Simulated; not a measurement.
# Au, r2SCAN: a self-consistent calculation at fixed positions

Program: an electronic-structure code (development build), plane waves with its own PAW datasets. The system is an isolated atom, molecule or cluster in a periodic box.

## Input

Lengths are in Å, energies in eV and positions fractional. Keys for the starting density, mixing and convergence are left out.

```yaml
crystal:
  lattice:
    - [9.426224, 0.0, 0.0]
    - [0.0, 9.816649, 0.0]
    - [0.0, 0.0, 9.915437]
  atoms:
    - { symbol: Au, position: [0.654965, 0.371326, 0.324164] }
kpoints:
  mp_grid: { grid: [1, 1, 1], shift: [0.0, 0.0, 0.0] }
magnetization:
  spin_polarized: false
scf:
  occupations: { method: fermi_dirac }
  lower_state_search: "off"
hamiltonian:
  pseudopotentials: { kind: paw }
  xc: r2scan
basis:
  ecutwfc: 500
```

## Result

- Free energy: -13159.8808 eV per cell, -13159.8808 eV per atom (its zero depends on the PAW datasets)
- Energy extrapolated to zero smearing: -13159.8115 eV per cell
- Valence electrons: 19
- k-points at the start of the run: 1
- Spin: not polarised

Electrons near each atom are the smooth valence density's integral over a sphere (radii in Å: Au 1.40). The spheres may overlap, only waves up to 11 Å⁻¹ are summed, and the values aren't ionic charges.

| Atom | Electrons |
|---|---|
| Au 1 | 17.58 |

Long-wave Fourier components of the smooth valence density, as its integral over the cell times exp(-iG·r), in electrons:

| h k l | d, Å | Re | Im |
|---|---|---|---|
| 0 0 1 | 9.915 | -8.13 | -16.2 |
| 0 1 0 | 9.817 | -12.5 | -13.1 |
| 1 0 0 | 9.426 | -10.1 | 14.9 |
| 0 1 1 | 6.976 | -5.79 | 16.2 |
| 0 1 -1 | 6.976 | 16.5 | -5.04 |
| 1 0 1 | 6.832 | 17.0 | 2.25 |
| 1 0 -1 | 6.832 | -8.35 | -15.0 |
| 1 1 0 | 6.799 | 16.9 | -2.82 |
| 1 -1 0 | 6.799 | -3.60 | -16.8 |
| 1 1 1 | 5.607 | -9.67 | -13.2 |
| 1 1 -1 | 5.607 | -4.86 | 15.7 |
| 1 -1 1 | 5.607 | -12.8 | 10.3 |
| 1 -1 -1 | 5.607 | 15.9 | 4.13 |
| 0 0 2 | 4.958 | -9.40 | 12.7 |

This state isn't known to be the ground state.
